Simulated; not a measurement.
# O2HgRb2, r2SCAN: a self-consistent calculation at fixed positions

Program: an electronic-structure code (development build), plane waves with its own PAW datasets. The cell is a known structure type with other elements put in, at an estimated volume. It was generated, and needn't be a real material.

## Input

Lengths are in Å, energies in eV and positions fractional. Keys for the starting density, mixing and convergence are left out.

```yaml
crystal:
  lattice:
    - [0.0, 4.278998, 0.0]
    - [4.278998, 0.0, 0.0]
    - [2.139499, 2.139499, -7.136582]
  atoms:
    - { symbol: O, position: [0.136, 0.136, 0.728] }
    - { symbol: O, position: [0.864, 0.864, 0.272] }
    - { symbol: Hg, position: [0.0, 0.0, 0.0] }
    - { symbol: Rb, position: [0.343, 0.343, 0.314] }
    - { symbol: Rb, position: [0.657, 0.657, 0.686] }
kpoints:
  mp_grid: { grid: [5, 5, 3], shift: [0.0, 0.0, 0.5] }
magnetization:
  spin_polarized: false
scf:
  occupations: { method: fermi_dirac }
  lower_state_search: "off"
hamiltonian:
  pseudopotentials: { kind: paw }
  xc: r2scan
basis:
  ecutwfc: 500
```

## Result

- Free energy: -21521.4417 eV per cell, -4304.2883 eV per atom (its zero depends on the PAW datasets)
- Energy extrapolated to zero smearing: -21521.4417 eV per cell
- Valence electrons: 50
- k-points at the start of the run: 24
- Spin: not polarised

Electrons near each atom are the smooth valence density's integral over a sphere (radii in Å: O 0.95, Hg 1.40, Rb 1.40). The spheres may overlap, only waves up to 11 Å⁻¹ are summed, and the values aren't ionic charges.

| Atom | Electrons |
|---|---|
| O 1 | 5.61 |
| O 2 | 5.61 |
| Hg 3 | 18.97 |
| Rb 4 | 7.47 |
| Rb 5 | 7.47 |

Long-wave Fourier components of the smooth valence density, as its integral over the cell times exp(-iG·r), in electrons:

| h k l | d, Å | Re | Im |
|---|---|---|---|
| 0 0 1 | 7.137 | 10.5 | 0.00 |
| 0 1 0 | 4.099 | 16.0 | 0.00 |
| 0 1 1 | 4.099 | 16.0 | 0.00 |
| 1 0 0 | 4.099 | 16.0 | 0.00 |
| 1 0 1 | 4.099 | 16.0 | 0.00 |
| 0 0 2 | 3.568 | -2.90 | 0.00 |
| 0 1 2 | 3.182 | 13.9 | 0.00 |
| 0 1 -1 | 3.182 | 13.9 | 0.00 |
| 1 0 2 | 3.182 | 13.9 | 0.00 |
| 1 0 -1 | 3.182 | 13.9 | 0.00 |
| 1 1 1 | 3.026 | 30.1 | 0.00 |
| 1 -1 0 | 3.026 | 30.1 | 0.00 |
| 1 1 0 | 2.786 | 7.47 | 0.00 |
| 1 1 2 | 2.786 | 7.47 | 0.00 |

This state isn't known to be the ground state.
